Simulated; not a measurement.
# S8Mo2Cu2, PBE: a self-consistent calculation at fixed positions

Program: an electronic-structure code (development build), plane waves with its own PAW datasets. The cell is a known structure type with other elements put in, then strained and with its atoms displaced. It was generated, and needn't be a real material.

## Input

Lengths are in Å, energies in eV and positions fractional. Keys for the starting density, mixing and convergence are left out.

```yaml
crystal:
  lattice:
    - [5.866538, -0.001976, 0.013154]
    - [-0.270821, 6.001135, 0.0008]
    - [-1.122053, 0.082011, 7.175044]
  atoms:
    - { symbol: S, position: [0.805053, 0.579587, 0.395658] }
    - { symbol: S, position: [0.217149, 0.425683, 0.611022] }
    - { symbol: Mo, position: [0.050418, 0.221356, 0.33098] }
    - { symbol: Mo, position: [0.964161, 0.742289, 0.686353] }
    - { symbol: S, position: [0.207736, 0.920768, 0.422833] }
    - { symbol: S, position: [0.788694, 0.039587, 0.610336] }
    - { symbol: Cu, position: [0.466702, 0.214248, 0.823341] }
    - { symbol: Cu, position: [0.548072, 0.76152, 0.162789] }
    - { symbol: S, position: [0.272048, 0.411418, 0.144385] }
    - { symbol: S, position: [0.691543, 0.570182, 0.836232] }
    - { symbol: S, position: [0.685546, 0.101457, 0.107867] }
    - { symbol: S, position: [0.25807, 0.888726, 0.901539] }
kpoints:
  mp_grid: { grid: [3, 3, 3], shift: [0.5, 0.0, 0.5] }
magnetization:
  spin_polarized: false
scf:
  occupations: { method: fermi_dirac }
  lower_state_search: "off"
hamiltonian:
  pseudopotentials: { kind: paw }
  xc: pbe
basis:
  ecutwfc: 420
```

## Result

- Free energy: -30379.9141 eV per cell, -2531.6595 eV per atom (its zero depends on the PAW datasets)
- Energy extrapolated to zero smearing: -30379.8110 eV per cell
- Valence electrons: 114
- k-points at the start of the run: 14
- Spin: not polarised

Electrons near each atom are the smooth valence density's integral over a sphere (radii in Å: S 1.32, Mo 1.40, Cu 1.40). The spheres may overlap, only waves up to 11 Å⁻¹ are summed, and the values aren't ionic charges.

| Atom | Electrons |
|---|---|
| S 1 | 5.29 |
| S 2 | 5.30 |
| Mo 3 | 12.74 |
| Mo 4 | 12.98 |
| S 5 | 5.42 |
| S 6 | 5.40 |
| Cu 7 | 18.45 |
| Cu 8 | 18.44 |
| S 9 | 5.22 |
| S 10 | 5.26 |
| S 11 | 5.28 |
| S 12 | 5.34 |

Long-wave Fourier components of the smooth valence density, as its integral over the cell times exp(-iG·r), in electrons:

| h k l | d, Å | Re | Im |
|---|---|---|---|
| 0 0 1 | 7.178 | 4.02 | 2.52 |
| 0 1 0 | 6.001 | 6.21 | 1.58 |
| 1 0 0 | 5.793 | -10.9 | -0.23 |
| 1 0 -1 | 4.884 | -32.1 | 1.64 |
| 0 1 1 | 4.630 | 9.82 | 1.29 |
| 0 1 -1 | 4.578 | -5.56 | 0.86 |
| 1 -1 0 | 4.261 | 10.2 | -2.09 |
| 1 0 1 | 4.207 | -27.9 | 0.87 |
| 1 1 0 | 4.081 | -16.3 | 0.77 |
| 1 -1 -1 | 3.873 | -45.1 | 4.86 |
| 1 1 -1 | 3.708 | 35.5 | 0.29 |
| 0 0 2 | 3.589 | -24.1 | -1.20 |
| 1 -1 1 | 3.485 | 36.9 | -3.22 |
| 1 1 1 | 3.406 | -39.5 | -0.63 |

This state isn't known to be the ground state.
